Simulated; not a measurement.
# Ge2Tb2Ti2, r2SCAN: a self-consistent calculation at fixed positions

Program: an electronic-structure code (development build), plane waves with its own PAW datasets. The cell is strained, with displaced atoms. It was generated, and needn't be a real material.

## Input

Lengths are in Å, energies in eV and positions fractional. Keys for the starting density, mixing and convergence are left out.

```yaml
crystal:
  lattice:
    - [4.192481, -0.061666, 0.012538]
    - [-0.061666, 3.948548, -0.065471]
    - [0.023701, -0.123763, 7.92929]
  atoms:
    - { symbol: Ge, position: [0.250881, 0.254972, 0.245182] }
    - { symbol: Ge, position: [0.793445, 0.772842, 0.76011] }
    - { symbol: Tb, position: [0.26971, 0.308861, 0.654398] }
    - { symbol: Tb, position: [0.726272, 0.781575, 0.328152] }
    - { symbol: Ti, position: [0.722087, 0.288722, 0.991644] }
    - { symbol: Ti, position: [0.226019, 0.774272, 0.005495] }
kpoints:
  mp_grid: { grid: [4, 5, 3], shift: [0.5, 0.0, 0.5] }
magnetization:
  spin_polarized: false
scf:
  occupations: { method: fermi_dirac }
  lower_state_search: standard
hamiltonian:
  pseudopotentials: { kind: paw }
  xc: r2scan
basis:
  ecutwfc: 500
```

## Result

- Free energy: -33521.0465 eV per cell, -5586.8411 eV per atom (its zero depends on the PAW datasets)
- Energy extrapolated to zero smearing: -33520.8775 eV per cell
- Valence electrons: 90
- k-points at the start of the run: 30
- Spin: not polarised

Electrons near each atom are the smooth valence density's integral over a sphere (radii in Å: Ge 1.40, Tb 1.40, Ti 1.40). The spheres may overlap, only waves up to 11 Å⁻¹ are summed, and the values aren't ionic charges.

| Atom | Electrons |
|---|---|
| Ge 1 | 13.20 |
| Ge 2 | 13.19 |
| Tb 3 | 16.80 |
| Tb 4 | 16.81 |
| Ti 5 | 10.80 |
| Ti 6 | 10.83 |

Long-wave Fourier components of the smooth valence density, as its integral over the cell times exp(-iG·r), in electrons:

| h k l | d, Å | Re | Im |
|---|---|---|---|
| 0 0 1 | 7.926 | 5.34 | -0.81 |
| 1 0 0 | 4.191 | -1.06 | -0.51 |
| 0 0 2 | 3.963 | -17.7 | -0.34 |
| 0 1 0 | 3.946 | -1.83 | 0.72 |
| 1 0 1 | 3.713 | 2.37 | 4.85 |
| 1 0 -1 | 3.697 | 1.30 | -1.73 |
| 0 1 -1 | 3.578 | -0.04 | 5.85 |
| 0 1 1 | 3.488 | 1.58 | -3.08 |
| 1 -1 0 | 2.917 | 27.6 | 0.58 |
| 1 0 2 | 2.887 | -23.6 | -1.72 |
| 1 0 -2 | 2.872 | 21.1 | -1.82 |
| 0 1 -2 | 2.842 | 17.7 | -7.46 |
| 1 1 0 | 2.830 | -25.2 | 9.47 |
| 1 -1 1 | 2.762 | -19.9 | -8.55 |

This state isn't known to be the ground state.
